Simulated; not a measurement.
# N2H12B2As, a composed functional: a self-consistent calculation at fixed positions

Program: an electronic-structure code (development build), plane waves with its own PAW datasets. The cell is a crystal's, with a point defect. It was generated, and needn't be a real material.

## Input

Lengths are in Å, energies in eV and positions fractional. Keys for the starting density, mixing and convergence are left out.

```yaml
crystal:
  lattice:
    - [5.87627, 0.001961, -0.001178]
    - [0.001776, 5.31631, 0.001179]
    - [-0.001089, 0.001203, 5.432003]
  atoms:
    - { symbol: "N", position: [0.996036, 0.247107, 0.306452] }
    - { symbol: "N", position: [0.506859, 0.760047, 0.81574] }
    - { symbol: H, position: [0.002979, 0.450221, 0.341401] }
    - { symbol: H, position: [0.502043, 0.542678, 0.851464] }
    - { symbol: H, position: [0.136744, 0.147558, 0.398635] }
    - { symbol: H, position: [0.360568, 0.848295, 0.902082] }
    - { symbol: H, position: [0.857423, 0.153074, 0.400363] }
    - { symbol: H, position: [0.645094, 0.856254, 0.894686] }
    - { symbol: B, position: [0.003958, 0.181874, 0.997971] }
    - { symbol: B, position: [0.497024, 0.820051, 0.499579] }
    - { symbol: H, position: [0.004861, 0.959077, 0.937027] }
    - { symbol: H, position: [0.503275, 0.047839, 0.432483] }
    - { symbol: H, position: [0.185971, 0.27241, 0.896129] }
    - { symbol: H, position: [0.315198, 0.727425, 0.385385] }
    - { symbol: H, position: [0.814372, 0.267578, 0.901901] }
    - { symbol: H, position: [0.699645, 0.730442, 0.385779] }
    - { symbol: As, position: [0.566404, 0.374202, 0.217288] }
kpoints:
  mp_grid: { grid: [3, 4, 4], shift: [0.0, 0.0, 0.5] }
magnetization:
  spin_polarized: false
scf:
  occupations: { method: fermi_dirac }
  lower_state_search: "off"
hamiltonian:
  pseudopotentials: { kind: paw }
  xc: { exchange: r2scan, correlation: pbesol }
basis:
  ecutwfc: 500
```

## Result

- Free energy: -6148.1992 eV per cell, -361.6588 eV per atom (its zero depends on the PAW datasets)
- Energy extrapolated to zero smearing: -6148.1461 eV per cell
- Valence electrons: 43
- k-points at the start of the run: 24
- Spin: not polarised

Electrons near each atom are the smooth valence density's integral over a sphere (radii in Å: N 1.02, H 0.66, B 1.15, As 1.40). The spheres may overlap, only waves up to 11 Å⁻¹ are summed, and the values aren't ionic charges.

| Atom | Electrons |
|---|---|
| N 1 | 5.35 |
| N 2 | 5.32 |
| H 3 | 0.81 |
| H 4 | 0.71 |
| H 5 | 0.82 |
| H 6 | 0.83 |
| H 7 | 0.84 |
| H 8 | 0.89 |
| B 9 | 3.27 |
| B 10 | 3.05 |
| H 11 | 0.78 |
| H 12 | 0.74 |
| H 13 | 0.73 |
| H 14 | 0.70 |
| H 15 | 0.73 |
| H 16 | 0.66 |
| As 17 | 13.75 |

Long-wave Fourier components of the smooth valence density, as its integral over the cell times exp(-iG·r), in electrons:

| h k l | d, Å | Re | Im |
|---|---|---|---|
| 1 0 0 | 5.876 | -12.1 | 5.60 |
| 0 0 1 | 5.432 | 3.15 | -12.9 |
| 0 1 0 | 5.316 | -5.26 | -9.47 |
| 1 0 -1 | 3.990 | -5.55 | -1.62 |
| 1 0 1 | 3.988 | 3.59 | 3.35 |
| 1 1 0 | 3.944 | 10.6 | -9.70 |
| 1 -1 0 | 3.941 | 4.15 | 3.03 |
| 0 1 1 | 3.800 | -16.6 | 5.95 |
| 0 1 -1 | 3.799 | 13.3 | -10.2 |
| 1 1 1 | 3.191 | 7.76 | -8.71 |
| 1 1 -1 | 3.191 | 0.52 | 9.64 |
| 1 -1 -1 | 3.191 | 12.9 | 1.15 |
| 1 -1 1 | 3.189 | -6.20 | -4.50 |
| 2 0 0 | 2.938 | 15.9 | -7.44 |

This state isn't known to be the ground state.
